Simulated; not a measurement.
# Fe2O2Cl2, r2SCAN: a self-consistent calculation at fixed positions

Program: an electronic-structure code (development build), plane waves with its own PAW datasets. The cell is a known structure type with other elements put in, then strained and with its atoms displaced. It was generated, and needn't be a real material.

## Input

Lengths are in Å, energies in eV and positions fractional. Keys for the starting density, mixing and convergence are left out.

```yaml
crystal:
  lattice:
    - [3.565965, -0.007623, -0.003539]
    - [-0.007623, 3.561371, 0.009629]
    - [-0.005973, 0.016254, 5.987931]
  atoms:
    - { symbol: Fe, position: [0.99399, 0.501671, 0.174874] }
    - { symbol: Fe, position: [0.506246, 0.997402, 0.813834] }
    - { symbol: O, position: [0.002899, 0.997482, 0.001437] }
    - { symbol: O, position: [0.500436, 0.509052, 0.994874] }
    - { symbol: Cl, position: [0.980558, 0.490959, 0.645484] }
    - { symbol: Cl, position: [0.50788, 0.99509, 0.351689] }
kpoints:
  mp_grid: { grid: [5, 5, 3], shift: [0.0, 0.5, 0.0] }
magnetization:
  spin_polarized: false
scf:
  occupations: { method: cold, width: 0.0108 }
  lower_state_search: "off"
hamiltonian:
  pseudopotentials: { kind: paw }
  xc: r2scan
basis:
  ecutwfc: 500
```

## Result

- Free energy: -12270.9572 eV per cell, -2045.1595 eV per atom (its zero depends on the PAW datasets)
- Energy extrapolated to zero smearing: -12270.9572 eV per cell
- Valence electrons: 58
- k-points at the start of the run: 38
- Spin: not polarised

Electrons near each atom are the smooth valence density's integral over a sphere (radii in Å: Fe 1.40, O 0.95, Cl 1.28). The spheres may overlap, only waves up to 11 Å⁻¹ are summed, and the values aren't ionic charges.

| Atom | Electrons |
|---|---|
| Fe 1 | 15.43 |
| Fe 2 | 15.38 |
| O 3 | 5.57 |
| O 4 | 5.57 |
| Cl 5 | 6.24 |
| Cl 6 | 6.23 |

Long-wave Fourier components of the smooth valence density, as its integral over the cell times exp(-iG·r), in electrons:

| h k l | d, Å | Re | Im |
|---|---|---|---|
| 0 0 1 | 5.988 | 16.2 | 0.50 |
| 1 0 0 | 3.566 | -0.03 | 1.63 |
| 0 1 0 | 3.561 | 0.02 | 0.57 |
| 0 1 1 | 3.068 | -0.49 | 15.2 |
| 1 0 -1 | 3.067 | 0.94 | 15.0 |
| 1 0 1 | 3.061 | 0.46 | -15.2 |
| 0 1 -1 | 3.054 | -0.86 | -14.2 |
| 0 0 2 | 2.994 | -7.43 | -0.84 |
| 1 -1 0 | 2.525 | -17.8 | 0.19 |
| 1 1 0 | 2.514 | -17.8 | -0.69 |
| 1 -1 -1 | 2.331 | 2.35 | 0.23 |
| 1 -1 1 | 2.322 | 0.92 | -0.13 |
| 1 1 1 | 2.320 | 1.48 | -0.19 |
| 1 1 -1 | 2.316 | 1.70 | 0.12 |

This state isn't known to be the ground state.
